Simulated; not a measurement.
# Pd10As2, r2SCAN: a self-consistent calculation at fixed positions

Program: an electronic-structure code (development build), plane waves with its own PAW datasets. The cell matches entry 1541209 of the Crystallography Open Database, at 0.975 times its volume per atom.

## Input

Lengths are in Å, energies in eV and positions fractional. Keys for the starting density, mixing and convergence are left out.

```yaml
crystal:
  lattice:
    - [2.73629293, 3.83626286, 0.0]
    - [2.73629293, -3.83626286, 0.0]
    - [1.30535052, 0.0, -8.25100381]
  atoms:
    - { symbol: Pd, position: [0.769, 0.231, 0.5] }
    - { symbol: As, position: [0.751, 0.793, 0.715] }
    - { symbol: As, position: [0.207, 0.249, 0.285] }
    - { symbol: Pd, position: [0.251, 0.265, 0.993] }
    - { symbol: Pd, position: [0.735, 0.749, 0.007] }
    - { symbol: Pd, position: [0.133, 0.867, 0.5] }
    - { symbol: Pd, position: [0.784, 0.284, 0.824] }
    - { symbol: Pd, position: [0.716, 0.216, 0.176] }
    - { symbol: Pd, position: [0.271, 0.809, 0.826] }
    - { symbol: Pd, position: [0.191, 0.729, 0.174] }
    - { symbol: Pd, position: [0.315, 0.397, 0.647] }
    - { symbol: Pd, position: [0.603, 0.685, 0.353] }
kpoints:
  mp_grid: { grid: [4, 4, 2], shift: [0.5, 0.5, 0.5] }
magnetization:
  spin_polarized: false
scf:
  occupations: { method: fermi_dirac }
  lower_state_search: "off"
hamiltonian:
  pseudopotentials: { kind: paw }
  xc: r2scan
basis:
  ecutwfc: 500
```

## Result

- Free energy: -79589.3226 eV per cell, -6632.4436 eV per atom (its zero depends on the PAW datasets)
- Energy extrapolated to zero smearing: -79589.2173 eV per cell
- Valence electrons: 210
- k-points at the start of the run: 10
- Spin: not polarised

Electrons near each atom are the smooth valence density's integral over a sphere (radii in Å: Pd 1.40, As 1.40). The spheres may overlap, only waves up to 11 Å⁻¹ are summed, and the values aren't ionic charges.

| Atom | Electrons |
|---|---|
| Pd 1 | 17.42 |
| As 2 | 14.62 |
| As 3 | 14.62 |
| Pd 4 | 17.52 |
| Pd 5 | 17.52 |
| Pd 6 | 17.57 |
| Pd 7 | 17.52 |
| Pd 8 | 17.52 |
| Pd 9 | 17.55 |
| Pd 10 | 17.55 |
| Pd 11 | 17.49 |
| Pd 12 | 17.49 |

Long-wave Fourier components of the smooth valence density, as the integral over the cell of the density times exp(-iG·r), in electrons:

| h k l | d, Å | Re | Im |
|---|---|---|---|
| 0 0 1 | 8.251 | 4.17 | 0.00 |
| 0 1 0 | 4.419 | -0.73 | 0.09 |
| 1 0 0 | 4.419 | -0.73 | -0.09 |
| 0 0 2 | 4.125 | -5.86 | 0.00 |
| 0 1 1 | 4.121 | -5.06 | 0.43 |
| 1 0 1 | 4.121 | -5.06 | -0.43 |
| 1 -1 0 | 3.836 | 4.54 | 5.06 |
| 0 1 -1 | 3.704 | 1.91 | 1.75 |
| 1 0 -1 | 3.704 | 1.91 | -1.75 |
| 1 -1 1 | 3.479 | -1.73 | 0.33 |
| 1 -1 -1 | 3.479 | -1.73 | 0.33 |
| 0 1 2 | 3.228 | 1.80 | 1.19 |
| 1 0 2 | 3.228 | 1.80 | -1.19 |
| 0 1 -2 | 2.840 | 13.3 | -6.62 |

This state isn't known to be the ground state.
